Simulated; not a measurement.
# Sc2Fe2O6, a composed functional: a self-consistent calculation at fixed positions

Program: an electronic-structure code (development build), plane waves with its own PAW datasets. The cell is strained, with displaced atoms. It was generated, and needn't be a real material.

## Input

Lengths are in Å, energies in eV and positions fractional. Keys for the starting density, mixing and convergence are left out.

```yaml
crystal:
  lattice:
    - [2.560113, 4.430957, 0.015391]
    - [-2.558033, 4.429755, 0.008465]
    - [0.005498, -2.941255, 4.552362]
  atoms:
    - { symbol: Sc, position: [0.209857, 0.210488, 0.628614] }
    - { symbol: Sc, position: [0.708999, 0.712032, 0.133014] }
    - { symbol: Fe, position: [0.008502, 0.001838, 0.99811] }
    - { symbol: Fe, position: [0.494349, 0.504804, 0.496173] }
    - { symbol: O, position: [0.124083, 0.395543, 0.31134] }
    - { symbol: O, position: [0.794452, 0.116674, 0.312619] }
    - { symbol: O, position: [0.396847, 0.79825, 0.313907] }
    - { symbol: O, position: [0.291679, 0.905852, 0.812149] }
    - { symbol: O, position: [0.897133, 0.624237, 0.817003] }
    - { symbol: O, position: [0.625326, 0.292009, 0.814641] }
kpoints:
  mp_grid: { grid: [3, 3, 2], shift: [0, 0, 0] }
magnetization:
  spin_polarized: false
scf:
  occupations: { method: fermi_dirac }
hamiltonian:
  pseudopotentials: { kind: paw }
  xc:
    exchange: pbe
    correlation: pbe
    exx: { coeff: 0.183, omega: 0.291 }
basis:
  ecutwfc: 420
```

## Result

The hybrid ran on the mesh above. Its free energy and density were then corrected to a 4×4×4 mesh, by adding the change that a PBE run showed between the two meshes.

- Free energy: -16640.2527 eV per cell, -1664.0253 eV per atom (its zero depends on the PAW datasets)
- Valence electrons: 90
- k-points at the start of the run: 10
- Spin: not polarised

Electrons near each atom are the smooth valence density's integral over a sphere (radii in Å: Sc 1.40, Fe 1.40, O 0.95). The spheres may overlap, only waves up to 11 Å⁻¹ are summed, and the values aren't ionic charges.

| Atom | Electrons |
|---|---|
| Sc 1 | 10.23 |
| Sc 2 | 10.22 |
| Fe 3 | 16.25 |
| Fe 4 | 16.18 |
| O 5 | 5.77 |
| O 6 | 5.75 |
| O 7 | 5.78 |
| O 8 | 5.78 |
| O 9 | 5.75 |
| O 10 | 5.75 |

Long-wave Fourier components of the smooth valence density, as the integral over the cell of the density times exp(-iG·r), in electrons:

| h k l | d, Å | Re | Im |
|---|---|---|---|
| 0 0 1 | 4.560 | 0.02 | -0.40 |
| 1 0 0 | 4.223 | 0.08 | -1.16 |
| 0 1 0 | 4.216 | 0.64 | 0.10 |
| 1 1 -1 | 4.208 | -0.19 | -0.83 |
| 1 1 0 | 3.728 | 14.1 | -10.8 |
| 0 1 -1 | 3.718 | 14.1 | 9.07 |
| 1 0 -1 | 3.711 | 14.6 | 9.45 |
| 1 0 1 | 2.715 | 24.3 | 9.76 |
| 0 1 1 | 2.708 | 24.3 | 9.11 |
| 1 1 -2 | 2.700 | 24.3 | -10.4 |
| 1 -1 0 | 2.559 | 20.1 | 0.20 |
| 2 1 -1 | 2.559 | 19.9 | -1.10 |
| 1 2 -1 | 2.558 | 19.4 | -1.38 |
| 1 1 1 | 2.334 | 0.07 | -0.55 |

This state isn't known to be the ground state. Spin polarisation was switched off, and a magnetic state may lie much lower.
